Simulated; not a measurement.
# ZnN4P4H4, r2SCAN: a self-consistent calculation at fixed positions

Program: an electronic-structure code (development build), plane waves with its own PAW datasets. The cell is a known structure type with other elements put in, then strained and with its atoms displaced. It was generated, and needn't be a real material.

## Input

Lengths are in Å, energies in eV and positions fractional. Keys for the starting density, mixing and convergence are left out.

```yaml
crystal:
  lattice:
    - [4.157556, 3.291985, -0.093885]
    - [4.271668, -3.43662, 0.077327]
    - [2.219034, 0.13179, -6.545427]
  atoms:
    - { symbol: Zn, position: [0.01479, 0.995904, 0.986557] }
    - { symbol: "N", position: [0.798853, 0.182784, 0.756063] }
    - { symbol: "N", position: [0.774484, 0.209616, 0.258556] }
    - { symbol: P, position: [0.385736, 0.444921, 0.581741] }
    - { symbol: P, position: [0.580364, 0.616801, 0.430138] }
    - { symbol: H, position: [0.224359, 0.532279, 0.696421] }
    - { symbol: H, position: [0.460154, 0.787549, 0.336708] }
    - { symbol: H, position: [0.290113, 0.312579, 0.515909] }
    - { symbol: H, position: [0.703635, 0.67158, 0.483681] }
    - { symbol: P, position: [0.525611, 0.184101, 0.740518] }
    - { symbol: P, position: [0.817181, 0.453795, 0.227914] }
    - { symbol: "N", position: [0.388065, 0.014284, 0.921865] }
    - { symbol: "N", position: [0.978793, 0.570035, 0.088619] }
kpoints:
  mp_grid: { grid: [4, 4, 3], shift: [0.5, 0.5, 0.0] }
magnetization:
  spin_polarized: false
scf:
  occupations: { method: fermi_dirac }
  lower_state_search: "off"
hamiltonian:
  pseudopotentials: { kind: paw }
  xc: r2scan
basis:
  ecutwfc: 500
```

## Result

- Free energy: -7934.6234 eV per cell, -610.3556 eV per atom (its zero depends on the PAW datasets)
- Energy extrapolated to zero smearing: -7934.6232 eV per cell
- Valence electrons: 56
- k-points at the start of the run: 24
- Spin: not polarised

Electrons near each atom are the smooth valence density's integral over a sphere (radii in Å: Zn 1.40, N 1.02, P 1.39, H 0.66). The spheres may overlap, only waves up to 11 Å⁻¹ are summed, and the values aren't ionic charges.

| Atom | Electrons |
|---|---|
| Zn 1 | 11.23 |
| N 2 | 5.10 |
| N 3 | 5.30 |
| P 4 | 7.29 |
| P 5 | 7.23 |
| H 6 | 1.05 |
| H 7 | 0.95 |
| H 8 | 0.92 |
| H 9 | 1.19 |
| P 10 | 7.83 |
| P 11 | 9.30 |
| N 12 | 5.12 |
| N 13 | 5.50 |

Long-wave Fourier components of the smooth valence density, as its integral over the cell times exp(-iG·r), in electrons:

| h k l | d, Å | Re | Im |
|---|---|---|---|
| 0 0 1 | 6.535 | 9.92 | 0.99 |
| 0 1 0 | 5.266 | 4.62 | -8.95 |
| 1 0 0 | 5.018 | 4.79 | 7.59 |
| 1 0 1 | 4.548 | 23.0 | -7.80 |
| 0 1 1 | 4.500 | 20.2 | 8.73 |
| 1 1 1 | 4.033 | -5.21 | -0.39 |
| 1 1 0 | 3.985 | 10.6 | -1.21 |
| 0 1 -1 | 3.791 | 9.83 | -6.92 |
| 1 0 -1 | 3.582 | 8.87 | 2.60 |
| 1 -1 0 | 3.360 | -0.80 | -2.65 |
| 0 0 2 | 3.267 | 3.98 | 1.06 |
| 1 0 2 | 3.104 | 5.66 | -15.0 |
| 1 1 2 | 3.059 | 5.32 | 0.00 |
| 1 -1 1 | 3.052 | -1.73 | -4.33 |

This state isn't known to be the ground state.
